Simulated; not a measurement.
# COH2, PBE: a self-consistent calculation at fixed positions

Program: an electronic-structure code (development build), plane waves with its own PAW datasets. The system is an isolated atom, molecule or cluster in a periodic box.

## Input

Lengths are in Å, energies in eV and positions fractional. Keys for the starting density, mixing and convergence are left out.

```yaml
crystal:
  lattice:
    - [10.47664, 0.0, 0.0]
    - [0.0, 8.66924, 0.0]
    - [0.0, 0.0, 10.558121]
  atoms:
    - { symbol: C, position: [0.474924714, 0.496999953, 0.513750944], spin: 0.5 }
    - { symbol: O, position: [0.423608277, 0.498409368, 0.405391842], spin: 0.5 }
    - { symbol: H, position: [0.417439456, 0.498188353, 0.594608158] }
    - { symbol: H, position: [0.582560544, 0.503000047, 0.517310203] }
kpoints:
  mp_grid: { grid: [1, 1, 1], shift: [0.0, 0.0, 0.0] }
magnetization:
  spin_polarized: true
scf:
  occupations: { method: gaussian, width: 0.0318 }
hamiltonian:
  pseudopotentials: { kind: paw }
  xc: pbe
basis:
  ecutwfc: 420
total_charge: 1
```

## Result

- Free energy: -840.0894 eV per cell, -210.0223 eV per atom (its zero depends on the PAW datasets)
- Energy extrapolated to zero smearing: -840.0894 eV per cell
- Valence electrons: 11
- k-points at the start of the run: 1
- Spin: collinear
- Total spin moment of the cell: about 1.0 μB

Electrons near each atom are the smooth valence density's integral over a sphere (radii in Å: C 1.06, O 0.95, H 0.66). The spheres may overlap, only waves up to 11 Å⁻¹ are summed, and the values aren't ionic charges. The spin moments are the program's own, from other spheres that don't overlap.

| Atom | Electrons | Spin moment, μB |
|---|---|---|
| C 1 | 4.72 | -0.01 |
| O 2 | 5.56 | 0.48 |
| H 3 | 0.86 | 0.05 |
| H 4 | 0.75 | 0.07 |

Long-wave Fourier components of the smooth valence density, as its integral over the cell times exp(-iG·r), in electrons:

| h k l | d, Å | Re | Im |
|---|---|---|---|
| 0 0 1 | 10.558 | -9.54 | -2.38 |
| 1 0 0 | 10.477 | -9.78 | -3.18 |
| 0 1 0 | 8.669 | -10.5 | -0.11 |
| 1 0 1 | 7.437 | 7.28 | 4.62 |
| 1 0 -1 | 7.437 | 9.74 | 0.55 |
| 0 1 1 | 6.700 | 9.07 | 2.39 |
| 0 1 -1 | 6.700 | 9.11 | -2.19 |
| 1 1 0 | 6.679 | 9.29 | 3.14 |
| 1 -1 0 | 6.679 | 9.37 | 2.93 |
| 1 1 1 | 5.644 | -6.88 | -4.50 |
| 1 1 -1 | 5.644 | -9.28 | -0.62 |
| 1 -1 1 | 5.644 | -6.99 | -4.34 |
| 1 -1 -1 | 5.644 | -9.32 | -0.42 |
| 0 0 2 | 5.279 | 5.91 | 3.52 |

This state isn't known to be the ground state.
